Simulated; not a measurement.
# Si4O2N4, a composed functional: a self-consistent calculation at fixed positions

Program: an electronic-structure code (development build), plane waves with its own PAW datasets. The cell is a crystal's, with a point defect. It was generated, and needn't be a real material.

## Input

Lengths are in Å, energies in eV and positions fractional. Keys for the starting density, mixing and convergence are left out.

```yaml
crystal:
  lattice:
    - [4.690962, 2.917154, 0.02957]
    - [4.602766, -2.77401, 0.02092]
    - [-0.02743, -0.007627, -4.794386]
  atoms:
    - { symbol: Si, position: [0.376385, 0.006078, 0.768448] }
    - { symbol: Si, position: [0.691724, 0.98087, 0.231167] }
    - { symbol: Si, position: [0.959833, 0.665728, 0.684056] }
    - { symbol: Si, position: [0.026181, 0.314469, 0.219773] }
    - { symbol: O, position: [0.206035, 0.77751, 0.791611] }
    - { symbol: "N", position: [0.770193, 0.24971, 0.243587] }
    - { symbol: "N", position: [0.312391, 0.099713, 0.354349] }
    - { symbol: "N", position: [0.66102, 0.914629, 0.849451] }
    - { symbol: "N", position: [0.938771, 0.68204, 0.375908] }
    - { symbol: O, position: [0.086752, 0.358905, 0.90309] }
kpoints:
  mp_grid: { grid: [4, 4, 4], shift: [0.0, 0.5, 0.5] }
magnetization:
  spin_polarized: false
scf:
  occupations: { method: fermi_dirac, width: 0.0477 }
  lower_state_search: "off"
hamiltonian:
  pseudopotentials: { kind: paw }
  xc:
    exchange: { pbe: { weight: 1.0, kappa: 0.762, mu: 0.1673 } }
    correlation: lda
basis:
  ecutwfc: 420
```

## Result

- Free energy: -5258.2499 eV per cell, -525.8250 eV per atom (its zero depends on the PAW datasets)
- Energy extrapolated to zero smearing: -5258.2499 eV per cell
- Valence electrons: 48
- k-points at the start of the run: 32
- Spin: not polarised

Electrons near each atom are the smooth valence density's integral over a sphere (radii in Å: Si 1.40, O 0.95, N 1.02). The spheres may overlap, only waves up to 11 Å⁻¹ are summed, and the values aren't ionic charges.

| Atom | Electrons |
|---|---|
| Si 1 | 5.15 |
| Si 2 | 4.99 |
| Si 3 | 5.99 |
| Si 4 | 6.54 |
| O 5 | 5.75 |
| N 6 | 5.23 |
| N 7 | 5.14 |
| N 8 | 5.47 |
| N 9 | 5.47 |
| O 10 | 5.96 |

Long-wave Fourier components of the smooth valence density, as its integral over the cell times exp(-iG·r), in electrons:

| h k l | d, Å | Re | Im |
|---|---|---|---|
| 1 0 0 | 4.920 | 8.67 | -1.48 |
| 0 0 1 | 4.794 | 2.67 | 0.37 |
| 0 1 0 | 4.786 | 5.47 | 0.43 |
| 1 1 0 | 4.645 | -10.7 | 1.13 |
| 1 0 -1 | 3.448 | -6.48 | 0.44 |
| 1 0 1 | 3.419 | 7.19 | -0.68 |
| 0 1 -1 | 3.393 | 8.65 | -3.01 |
| 0 1 1 | 3.382 | -9.96 | -2.22 |
| 1 1 -1 | 3.355 | 1.02 | -0.86 |
| 1 1 1 | 3.318 | -1.34 | -1.81 |
| 1 -1 0 | 2.845 | -8.46 | -0.14 |
| 2 1 0 | 2.756 | -6.50 | 1.15 |
| 1 2 0 | 2.685 | -7.70 | 1.81 |
| 2 0 0 | 2.460 | -5.02 | -3.07 |

This state isn't known to be the ground state.
